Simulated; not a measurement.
# Tl4Se8Al4, a composed functional: a self-consistent calculation at fixed positions

Program: an electronic-structure code (development build), plane waves with its own PAW datasets. The cell is a slab in vacuum. It was generated, and needn't be a real material.

## Input

Lengths are in Å, energies in eV and positions fractional. Keys for the starting density, mixing and convergence are left out.

```yaml
crystal:
  lattice:
    - [6.468068, 0.0, 0.0]
    - [-1.489943, -6.346547, 0.0]
    - [0.0, 0.0, 25.23370369]
  atoms:
    - { symbol: Tl, position: [0.903898, 0.08763, 0.3513323] }
    - { symbol: Tl, position: [0.522079, 0.493922, 0.5479593] }
    - { symbol: Tl, position: [0.716666, 0.291474, 0.4500222] }
    - { symbol: Tl, position: [0.341272, 0.68066, 0.65111273] }
    - { symbol: Se, position: [0.579897, 0.756013, 0.43453133] }
    - { symbol: Se, position: [0.218345, 0.157742, 0.63367278] }
    - { symbol: Se, position: [0.438887, 0.242908, 0.33685107] }
    - { symbol: Se, position: [0.074485, 0.637241, 0.53298906] }
    - { symbol: Se, position: [0.047995, 0.630675, 0.37046373] }
    - { symbol: Se, position: [0.673979, 0.022077, 0.56660326] }
    - { symbol: Se, position: [0.197042, 0.163162, 0.46523077] }
    - { symbol: Se, position: [0.817575, 0.556196, 0.66314893] }
    - { symbol: Al, position: [0.221109, 0.798753, 0.45416102] }
    - { symbol: Al, position: [0.848037, 0.188798, 0.64766269] }
    - { symbol: Al, position: [0.408643, 0.596473, 0.35282477] }
    - { symbol: Al, position: [0.028699, 0.995575, 0.55226935] }
kpoints:
  mp_grid: { grid: [3, 3, 1], shift: [0.5, 0.5, 0.0] }
magnetization:
  spin_polarized: false
scf:
  occupations: { method: fermi_dirac }
  lower_state_search: "off"
hamiltonian:
  pseudopotentials: { kind: paw }
  xc: { exchange: { pbe: 0.57, rpw86: 0.43 }, correlation: pbe }
efield:
  axis: 3
  dipole_correction: true
basis:
  ecutwfc: 420
```

## Result

- Free energy: -91963.6993 eV per cell, -5747.7312 eV per atom (its zero depends on the PAW datasets)
- Energy extrapolated to zero smearing: -91963.6910 eV per cell
- Valence electrons: 192
- k-points at the start of the run: 5
- Spin: not polarised

Electrons near each atom are the smooth valence density's integral over a sphere (radii in Å: Tl 1.40, Se 1.40, Al 1.40). The spheres may overlap, only waves up to 11 Å⁻¹ are summed, and the values aren't ionic charges.

| Atom | Electrons |
|---|---|
| Tl 1 | 11.12 |
| Tl 2 | 11.16 |
| Tl 3 | 11.16 |
| Tl 4 | 11.12 |
| Se 5 | 15.07 |
| Se 6 | 15.01 |
| Se 7 | 14.91 |
| Se 8 | 15.11 |
| Se 9 | 15.03 |
| Se 10 | 15.08 |
| Se 11 | 15.04 |
| Se 12 | 14.88 |
| Al 13 | 2.23 |
| Al 14 | 1.94 |
| Al 15 | 2.01 |
| Al 16 | 2.15 |

Long-wave Fourier components of the smooth valence density, as its integral over the cell times exp(-iG·r), in electrons:

| h k l | d, Å | Re | Im |
|---|---|---|---|
| 0 0 1 | 25.234 | -147 | 0.28 |
| 0 0 2 | 12.617 | 48.1 | 0.45 |
| 0 0 3 | 8.411 | 29.8 | -1.89 |
| 0 1 0 | 6.346 | -9.57 | -5.65 |
| 0 0 4 | 6.308 | -41.3 | 2.62 |
| 1 0 0 | 6.297 | -0.64 | -3.72 |
| 0 1 1 | 6.155 | -6.46 | -6.15 |
| 0 1 -1 | 6.155 | 16.3 | 10.8 |
| 1 0 1 | 6.109 | 1.66 | 2.93 |
| 1 0 -1 | 6.109 | 1.51 | 1.04 |
| 0 1 2 | 5.670 | 12.9 | 10.2 |
| 0 1 -2 | 5.670 | -5.45 | -2.33 |
| 1 0 2 | 5.634 | -6.18 | 3.50 |
| 1 0 -2 | 5.634 | -1.88 | 0.65 |

This state isn't known to be the ground state.
